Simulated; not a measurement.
# Li4Ge2B, PBE: a self-consistent calculation at fixed positions

Program: an electronic-structure code (development build), plane waves with its own PAW datasets. The cell is a crystal's, with a point defect. It was generated, and needn't be a real material.

## Input

Lengths are in Å, energies in eV and positions fractional. Keys for the starting density, mixing and convergence are left out.

```yaml
crystal:
  lattice:
    - [4.540758, -0.033633, 0.04076]
    - [-2.299506, 3.842273, -0.053563]
    - [-2.224284, 1.23951, 6.258939]
  atoms:
    - { symbol: Li, position: [0.409416, 0.607027, 0.241508] }
    - { symbol: Ge, position: [0.292114, 0.714747, 0.803124] }
    - { symbol: B, position: [0.165107, 0.898992, 0.379934] }
    - { symbol: Li, position: [0.85603, 0.204558, 0.502009] }
    - { symbol: Li, position: [0.650683, 0.260187, 0.132512] }
    - { symbol: Ge, position: [0.975387, 0.033293, 0.007932] }
    - { symbol: Li, position: [0.530074, 0.453712, 0.588969] }
kpoints:
  mp_grid: { grid: [5, 5, 3], shift: [0.5, 0.5, 0.5] }
magnetization:
  spin_polarized: false
scf:
  occupations: { method: fermi_dirac }
  lower_state_search: "off"
hamiltonian:
  pseudopotentials: { kind: paw }
  xc: pbe
basis:
  ecutwfc: 420
```

## Result

- Free energy: -9563.4171 eV per cell, -1366.2024 eV per atom (its zero depends on the PAW datasets)
- Energy extrapolated to zero smearing: -9563.3834 eV per cell
- Valence electrons: 43
- k-points at the start of the run: 38
- Spin: not polarised

Electrons near each atom are the smooth valence density's integral over a sphere (radii in Å: Li 1.40, Ge 1.40, B 1.15). The spheres may overlap, only waves up to 11 Å⁻¹ are summed, and the values aren't ionic charges.

| Atom | Electrons |
|---|---|
| Li 1 | 2.78 |
| Ge 2 | 12.72 |
| B 3 | 2.28 |
| Li 4 | 2.67 |
| Li 5 | 2.78 |
| Ge 6 | 12.82 |
| Li 7 | 2.63 |

Long-wave Fourier components of the smooth valence density, as its integral over the cell times exp(-iG·r), in electrons:

| h k l | d, Å | Re | Im |
|---|---|---|---|
| 0 0 1 | 6.289 | 12.0 | 6.45 |
| 1 -1 -1 | 3.829 | 10.2 | 13.2 |
| 1 0 0 | 3.804 | 5.08 | -7.86 |
| 0 1 0 | 3.761 | 6.52 | 6.02 |
| 1 -1 0 | 3.659 | 0.05 | 8.39 |
| 1 0 -1 | 3.579 | -0.17 | 0.66 |
| 0 1 1 | 3.524 | 0.40 | -1.37 |
| 0 0 2 | 3.144 | 2.84 | 2.90 |
| 1 0 1 | 3.006 | 15.8 | -3.43 |
| 0 1 -1 | 2.995 | 17.2 | 4.15 |
| 1 -1 -2 | 2.984 | 17.6 | 5.68 |
| 1 -1 1 | 2.755 | 1.41 | -2.66 |
| 1 0 -2 | 2.696 | 4.61 | 9.65 |
| 0 1 2 | 2.664 | 3.18 | -11.0 |

This state isn't known to be the ground state.
